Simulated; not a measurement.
# LiAu, r2SCAN: a self-consistent calculation at fixed positions

Program: an electronic-structure code (development build), plane waves with its own PAW datasets. The cell is a known structure type with other elements put in, at an estimated volume. It was generated, and needn't be a real material.

## Input

Lengths are in Å, energies in eV and positions fractional. Keys for the starting density, mixing and convergence are left out.

```yaml
crystal:
  lattice:
    - [0.0, 2.448474, 2.448474]
    - [2.448474, 0.0, 2.448474]
    - [2.448474, 2.448474, 0.0]
  atoms:
    - { symbol: Li, position: [0.0, 0.0, 0.0] }
    - { symbol: Au, position: [0.5, 0.5, 0.5] }
kpoints:
  mp_grid: { grid: [6, 6, 6], shift: [0.0, 0.0, 0.0] }
magnetization:
  spin_polarized: false
scf:
  occupations: { method: cold, width: 0.0271 }
  lower_state_search: "off"
hamiltonian:
  pseudopotentials: { kind: paw }
  xc: r2scan
basis:
  ecutwfc: 500
```

## Result

- Free energy: -13368.9843 eV per cell, -6684.4921 eV per atom (its zero depends on the PAW datasets)
- Energy extrapolated to zero smearing: -13368.9842 eV per cell
- Valence electrons: 22
- k-points at the start of the run: 16
- Spin: not polarised

Electrons near each atom are the smooth valence density's integral over a sphere (radii in Å: Li 1.40, Au 1.40). The spheres may overlap, only waves up to 11 Å⁻¹ are summed, and the values aren't ionic charges.

| Atom | Electrons |
|---|---|
| Li 1 | 3.48 |
| Au 2 | 17.92 |

Long-wave Fourier components of the smooth valence density, as the integral over the cell of the density times exp(-iG·r), in electrons:

| h k l | d, Å | Re | Im |
|---|---|---|---|
| 0 0 1 | 2.827 | -9.33 | 0.00 |
| 0 1 0 | 2.827 | -9.33 | 0.00 |
| 1 0 0 | 2.827 | -9.33 | 0.00 |
| 1 1 1 | 2.827 | -9.33 | 0.00 |
| 0 1 1 | 2.449 | 11.1 | 0.00 |
| 1 0 1 | 2.449 | 11.1 | 0.00 |
| 1 1 0 | 2.449 | 11.1 | 0.00 |
| 1 2 1 | 1.731 | 6.73 | 0.00 |
| 2 1 1 | 1.731 | 6.73 | 0.00 |
| 0 1 -1 | 1.731 | 6.73 | 0.00 |
| 1 0 -1 | 1.731 | 6.73 | 0.00 |
| 1 1 2 | 1.731 | 6.73 | 0.00 |
| 1 -1 0 | 1.731 | 6.73 | 0.00 |
| 0 1 2 | 1.476 | -2.38 | 0.00 |

This state isn't known to be the ground state.
